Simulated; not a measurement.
# Ge3Au3Ag3, a composed functional: a self-consistent calculation at fixed positions

Program: an electronic-structure code (development build), plane waves with its own PAW datasets. The cell is a known structure type with other elements put in, at an estimated volume. It was generated, and needn't be a real material.

## Input

Lengths are in Å, energies in eV and positions fractional. Keys for the starting density, mixing and convergence are left out.

```yaml
crystal:
  lattice:
    - [6.795353, 0.0, 0.0]
    - [-3.397676, 5.88495, 0.0]
    - [0.0, 0.0, 3.987852]
  atoms:
    - { symbol: Ge, position: [0.0, 0.0, 0.0] }
    - { symbol: Au, position: [0.58159, 0.0, 0.0] }
    - { symbol: Au, position: [0.41841, 0.41841, 0.0] }
    - { symbol: Au, position: [0.0, 0.58159, 0.0] }
    - { symbol: Ge, position: [0.3333, 0.6667, 0.5] }
    - { symbol: Ge, position: [0.6667, 0.3333, 0.5] }
    - { symbol: Ag, position: [0.25011, 0.0, 0.5] }
    - { symbol: Ag, position: [0.74989, 0.74989, 0.5] }
    - { symbol: Ag, position: [0.0, 0.25011, 0.5] }
kpoints:
  mp_grid: { grid: [2, 2, 3], shift: [0, 0, 0] }
magnetization:
  spin_polarized: false
scf:
  occupations: { method: fermi_dirac }
hamiltonian:
  pseudopotentials: { kind: paw }
  xc:
    exchange: pbe
    correlation: pbe
    exx: { coeff: 0.156, omega: 0.244 }
basis:
  ecutwfc: 420
```

## Result

The hybrid ran on the mesh above. Its free energy and density were then corrected to a 3×3×5 mesh, by adding the change that a PBE run showed between the two meshes.

- Free energy: -75115.8137 eV per cell, -8346.2015 eV per atom (its zero depends on the PAW datasets)
- Valence electrons: 156
- k-points at the start of the run: 6
- Spin: not polarised

Electrons near each atom are the smooth valence density's integral over a sphere (radii in Å: Ge 1.40, Au 1.40, Ag 1.40). The spheres may overlap, only waves up to 11 Å⁻¹ are summed, and the values aren't ionic charges.

| Atom | Electrons |
|---|---|
| Ge 1 | 13.03 |
| Au 2 | 17.76 |
| Au 3 | 17.76 |
| Au 4 | 17.76 |
| Ge 5 | 12.89 |
| Ge 6 | 12.89 |
| Ag 7 | 18.26 |
| Ag 8 | 18.26 |
| Ag 9 | 18.26 |

Long-wave Fourier components of the smooth valence density, as its integral over the cell times exp(-iG·r), in electrons:

| h k l | d, Å | Re | Im |
|---|---|---|---|
| 1 0 0 | 5.885 | 4.53 | 0.00 |
| 0 1 0 | 5.885 | 4.53 | 0.00 |
| 1 -1 0 | 5.885 | 4.52 | 0.00 |
| 0 0 1 | 3.988 | -12.7 | 0.00 |
| 1 1 0 | 3.398 | 1.27 | -3.63 |
| 2 -1 0 | 3.398 | 1.27 | 3.63 |
| 1 -2 0 | 3.398 | 1.27 | -3.63 |
| 1 0 1 | 3.301 | -2.60 | 0.00 |
| 1 0 -1 | 3.301 | -2.60 | 0.00 |
| 0 1 1 | 3.301 | -2.60 | 0.00 |
| 0 1 -1 | 3.301 | -2.60 | 0.00 |
| 1 -1 1 | 3.301 | -2.59 | 0.00 |
| 1 -1 -1 | 3.301 | -2.59 | 0.00 |
| 2 0 0 | 2.942 | 11.1 | 0.00 |

This state isn't known to be the ground state.
